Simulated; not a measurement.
# SeH, a composed functional: a self-consistent calculation at fixed positions

Program: an electronic-structure code (development build), plane waves with its own PAW datasets. The system is an isolated atom, molecule or cluster in a periodic box.

## Input

Lengths are in Å, energies in eV and positions fractional. Keys for the starting density, mixing and convergence are left out.

```yaml
crystal:
  lattice:
    - [10.955121, 0.0, 0.0]
    - [0.0, 10.990784, 0.0]
    - [0.0, 0.0, 11.157381]
  atoms:
    - { symbol: Se, position: [0.466272946, 0.455833508, 0.454004915], spin: 1.0 }
    - { symbol: H, position: [0.533727054, 0.544166492, 0.545995085] }
kpoints:
  mp_grid: { grid: [1, 1, 1], shift: [0.0, 0.0, 0.0] }
magnetization:
  spin_polarized: true
scf:
  occupations: { method: fermi_dirac }
hamiltonian:
  pseudopotentials: { kind: paw }
  xc: { exchange: { rpbe: 0.64, b88: 0.36 }, correlation: lyp }
basis:
  ecutwfc: 420
```

## Result

- Free energy: -5491.6764 eV per cell, -2745.8382 eV per atom (its zero depends on the PAW datasets)
- Energy extrapolated to zero smearing: -5491.6068 eV per cell
- Valence electrons: 17
- k-points at the start of the run: 1
- Spin: collinear
- Total spin moment of the cell: about 1.0 μB

Electrons near each atom are the smooth valence density's integral over a sphere (radii in Å: Se 1.40, H 0.66). The spheres may overlap, only waves up to 11 Å⁻¹ are summed, and the values aren't ionic charges. The spin moments are the program's own, from other spheres that don't overlap.

| Atom | Electrons | Spin moment, μB |
|---|---|---|
| Se 1 | 14.73 | 0.13 |
| H 2 | 0.62 | -0.01 |

Long-wave Fourier components of the smooth valence density, as its integral over the cell times exp(-iG·r), in electrons:

| h k l | d, Å | Re | Im |
|---|---|---|---|
| 0 0 1 | 11.157 | -15.7 | -4.15 |
| 0 1 0 | 10.991 | -15.8 | -3.98 |
| 1 0 0 | 10.955 | -16.0 | -3.06 |
| 0 1 1 | 7.830 | 13.4 | 7.56 |
| 0 1 -1 | 7.830 | 15.8 | -0.16 |
| 1 0 1 | 7.817 | 13.9 | 6.76 |
| 1 0 -1 | 7.817 | 15.8 | -1.08 |
| 1 1 0 | 7.759 | 14.0 | 6.61 |
| 1 -1 0 | 7.759 | 15.8 | -0.92 |
| 1 1 1 | 6.370 | -11.0 | -9.59 |
| 1 1 -1 | 6.370 | -15.0 | -2.70 |
| 1 -1 1 | 6.370 | -14.9 | -3.00 |
| 1 -1 -1 | 6.370 | -14.3 | 4.71 |
| 0 0 2 | 5.579 | 12.5 | 7.22 |

This state isn't known to be the ground state.
